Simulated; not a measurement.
# Zn17O18, LDA +U: a self-consistent calculation at fixed positions

Program: an electronic-structure code (development build), plane waves with its own PAW datasets. The cell is a crystal's, with a point defect. It was generated, and needn't be a real material.

## Input

Lengths are in Å, energies in eV and positions fractional. Keys for the starting density, mixing and convergence are left out.

```yaml
crystal:
  lattice:
    - [9.81215005, 0.0, 0.0]
    - [-4.90607503, 8.49757121, 0.0]
    - [0.0, 0.0, 5.28220744]
  atoms:
    - { symbol: Zn, position: [0.105462613, 0.22787072, 0.006151214] }
    - { symbol: Zn, position: [0.105462613, 0.54425856, 0.006151214] }
    - { symbol: Zn, position: [0.45574144, 0.894537387, 0.006151214] }
    - { symbol: Zn, position: [0.45574144, 0.22787072, 0.006151214] }
    - { symbol: Zn, position: [0.444444444, 0.555555556, 0.0] }
    - { symbol: Zn, position: [0.777777778, 0.888888889, 0.0] }
    - { symbol: Zn, position: [0.777777778, 0.222222222, 0.0] }
    - { symbol: Zn, position: [0.777777778, 0.555555556, 0.0] }
    - { symbol: Zn, position: [0.222222222, 0.777777778, 0.480813567] }
    - { symbol: Zn, position: [0.222222222, 0.111111111, 0.480813567] }
    - { symbol: Zn, position: [0.222222222, 0.444444444, 0.5] }
    - { symbol: Zn, position: [0.555555556, 0.777777778, 0.5] }
    - { symbol: Zn, position: [0.555555556, 0.111111111, 0.5] }
    - { symbol: Zn, position: [0.555555556, 0.444444444, 0.5] }
    - { symbol: Zn, position: [0.888888889, 0.777777778, 0.5] }
    - { symbol: Zn, position: [0.888888889, 0.111111111, 0.5] }
    - { symbol: Zn, position: [0.888888889, 0.444444444, 0.5] }
    - { symbol: O, position: [0.111111111, 0.888888889, 0.379] }
    - { symbol: O, position: [0.111111111, 0.222222222, 0.379] }
    - { symbol: O, position: [0.111111111, 0.555555556, 0.379] }
    - { symbol: O, position: [0.444444444, 0.888888889, 0.379] }
    - { symbol: O, position: [0.444444444, 0.222222222, 0.379] }
    - { symbol: O, position: [0.444444444, 0.555555556, 0.379] }
    - { symbol: O, position: [0.777777778, 0.888888889, 0.379] }
    - { symbol: O, position: [0.777777778, 0.222222222, 0.379] }
    - { symbol: O, position: [0.777777778, 0.555555556, 0.379] }
    - { symbol: O, position: [0.222222222, 0.777777778, 0.879], spin: 1.0 }
    - { symbol: O, position: [0.222222222, 0.111111111, 0.879], spin: 1.0 }
    - { symbol: O, position: [0.222222222, 0.444444444, 0.879] }
    - { symbol: O, position: [0.555555556, 0.777777778, 0.879] }
    - { symbol: O, position: [0.555555556, 0.111111111, 0.879] }
    - { symbol: O, position: [0.555555556, 0.444444444, 0.879] }
    - { symbol: O, position: [0.888888889, 0.777777778, 0.879] }
    - { symbol: O, position: [0.888888889, 0.111111111, 0.879] }
    - { symbol: O, position: [0.888888889, 0.444444444, 0.879] }
kpoints:
  mp_grid: { grid: [2, 2, 4], shift: [0.0, 0.0, 0.0] }
magnetization:
  spin_polarized: true
scf:
  occupations: { method: fermi_dirac, width: 0.0223 }
hamiltonian:
  pseudopotentials: { kind: paw }
  xc: lda
  hubbard:
    projectors: all-electron-ortho-atomic
    sites: [{ species: O, l: p, u_eff: 7.21 }]
basis:
  ecutwfc: 420
```

## Result

- Free energy: -65146.3128 eV per cell, -1861.3232 eV per atom (its zero depends on the PAW datasets)
- Energy extrapolated to zero smearing: -65146.3128 eV per cell
- Valence electrons: 312
- k-points at the start of the run: 9
- Spin: collinear

Electrons near each atom are the smooth valence density's integral over a sphere (radii in Å: Zn 1.40, O 0.95). The spheres may overlap, only waves up to 11 Å⁻¹ are summed, and the values aren't ionic charges. The spin moments are the program's own, from other spheres that don't overlap.

| Atom | Electrons | Spin moment, μB |
|---|---|---|
| Zn 1 | 11.68 | 0.01 |
| Zn 2 | 11.68 | 0.01 |
| Zn 3 | 11.68 | 0.01 |
| Zn 4 | 11.68 | 0.01 |
| Zn 5 | 11.67 | 0.00 |
| Zn 6 | 11.67 | 0.00 |
| Zn 7 | 11.70 | 0.00 |
| Zn 8 | 11.67 | 0.00 |
| Zn 9 | 11.66 | 0.01 |
| Zn 10 | 11.66 | 0.01 |
| Zn 11 | 11.69 | 0.00 |
| Zn 12 | 11.68 | 0.00 |
| Zn 13 | 11.68 | 0.00 |
| Zn 14 | 11.68 | 0.00 |
| Zn 15 | 11.66 | 0.00 |
| Zn 16 | 11.68 | 0.00 |
| Zn 17 | 11.68 | 0.00 |
| O 18 | 5.69 | 0.00 |
| O 19 | 5.77 | 0.00 |
| O 20 | 5.77 | 0.00 |
| O 21 | 5.77 | 0.00 |
| O 22 | 5.77 | 0.00 |
| O 23 | 5.76 | 0.00 |
| O 24 | 5.75 | 0.00 |
| O 25 | 5.76 | 0.00 |
| O 26 | 5.75 | 0.00 |
| O 27 | 5.41 | 0.82 |
| O 28 | 5.41 | 0.82 |
| O 29 | 5.77 | 0.01 |
| O 30 | 5.76 | 0.01 |
| O 31 | 5.77 | 0.00 |
| O 32 | 5.76 | 0.01 |
| O 33 | 5.67 | 0.01 |
| O 34 | 5.76 | 0.00 |
| O 35 | 5.76 | 0.00 |

Long-wave Fourier components of the smooth valence density, as its integral over the cell times exp(-iG·r), in electrons:

| h k l | d, Å | Re | Im |
|---|---|---|---|
| 1 -1 0 | 8.498 | -2.41 | 12.2 |
| 0 1 0 | 8.498 | -9.34 | -8.18 |
| 1 0 0 | 8.498 | -8.38 | 9.67 |
| 0 0 1 | 5.282 | -10.5 | -4.39 |
| 1 -2 0 | 4.906 | 3.84 | 6.65 |
| 2 -1 0 | 4.906 | 6.09 | 9.10 |
| 1 1 0 | 4.906 | -10.9 | 0.73 |
| 0 1 1 | 4.486 | -8.27 | -8.62 |
| 0 1 -1 | 4.486 | -8.31 | -6.02 |
| 1 -1 1 | 4.486 | -3.33 | 11.5 |
| 1 -1 -1 | 4.486 | -1.06 | 10.2 |
| 1 0 1 | 4.486 | -10.9 | 8.14 |
| 1 0 -1 | 4.486 | -4.09 | 8.73 |
| 2 -2 0 | 4.249 | 6.22 | 3.03 |

This state isn't known to be the ground state.
